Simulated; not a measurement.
# La2Fe2P2O2, a composed functional: a self-consistent calculation at fixed positions

Program: an electronic-structure code (development build), plane waves with its own PAW datasets. The cell is a known structure type with other elements put in, at an estimated volume. It was generated, and needn't be a real material.

## Input

Lengths are in Å, energies in eV and positions fractional. Keys for the starting density, mixing and convergence are left out.

```yaml
crystal:
  lattice:
    - [3.98030481, 0.0, 0.0]
    - [0.0, 3.98030481, 0.0]
    - [0.0, 0.0, 8.62171056]
  atoms:
    - { symbol: La, position: [0.25, 0.25, 0.14154] }
    - { symbol: La, position: [0.75, 0.75, 0.85846] }
    - { symbol: Fe, position: [0.75, 0.25, 0.5] }
    - { symbol: Fe, position: [0.25, 0.75, 0.5] }
    - { symbol: P, position: [0.25, 0.25, 0.6512] }
    - { symbol: P, position: [0.75, 0.75, 0.3488] }
    - { symbol: O, position: [0.75, 0.25, 0.0] }
    - { symbol: O, position: [0.25, 0.75, 0.0] }
kpoints:
  mp_grid: { grid: [5, 5, 2], shift: [0.0, 0.0, 0.0] }
magnetization:
  spin_polarized: false
scf:
  occupations: { method: fermi_dirac }
  lower_state_search: "off"
hamiltonian:
  pseudopotentials: { kind: paw }
  xc:
    exchange: { pbe: { weight: 1.0, kappa: 0.521, mu: 0.2281 } }
    correlation: { pbe: { weight: 1.0, beta: 0.0631 } }
total_charge: 2
basis:
  ecutwfc: 420
```

## Result

- Free energy: -24132.1949 eV per cell, -3016.5244 eV per atom (its zero depends on the PAW datasets)
- Energy extrapolated to zero smearing: -24132.0545 eV per cell
- Valence electrons: 74
- k-points at the start of the run: 12
- Spin: not polarised

Electrons near each atom are the smooth valence density's integral over a sphere (radii in Å: La 1.40, Fe 1.40, P 1.39, O 0.95). The spheres may overlap, only waves up to 11 Å⁻¹ are summed, and the values aren't ionic charges.

| Atom | Electrons |
|---|---|
| La 1 | 8.23 |
| La 2 | 8.23 |
| Fe 3 | 15.56 |
| Fe 4 | 15.56 |
| P 5 | 4.42 |
| P 6 | 4.42 |
| O 7 | 5.67 |
| O 8 | 5.67 |

Long-wave Fourier components of the smooth valence density, as its integral over the cell times exp(-iG·r), in electrons:

| h k l | d, Å | Re | Im |
|---|---|---|---|
| 0 0 1 | 8.622 | -11.8 | 0.00 |
| 0 0 2 | 4.311 | 33.0 | 0.00 |
| 0 1 1 | 3.614 | -4.35 | 0.00 |
| 0 1 -1 | 3.614 | 4.35 | 0.00 |
| 1 0 1 | 3.614 | -4.35 | 0.00 |
| 1 0 -1 | 3.614 | 4.35 | 0.00 |
| 0 1 2 | 2.924 | -10.7 | 0.00 |
| 0 1 -2 | 2.924 | 10.7 | 0.00 |
| 1 0 2 | 2.924 | -10.7 | 0.00 |
| 1 0 -2 | 2.924 | 10.7 | 0.00 |
| 0 0 3 | 2.874 | -17.1 | 0.00 |
| 1 1 0 | 2.814 | 20.4 | 0.00 |
| 1 -1 0 | 2.814 | -20.4 | 0.00 |
| 1 1 1 | 2.675 | -15.4 | 0.00 |

This state isn't known to be the ground state.
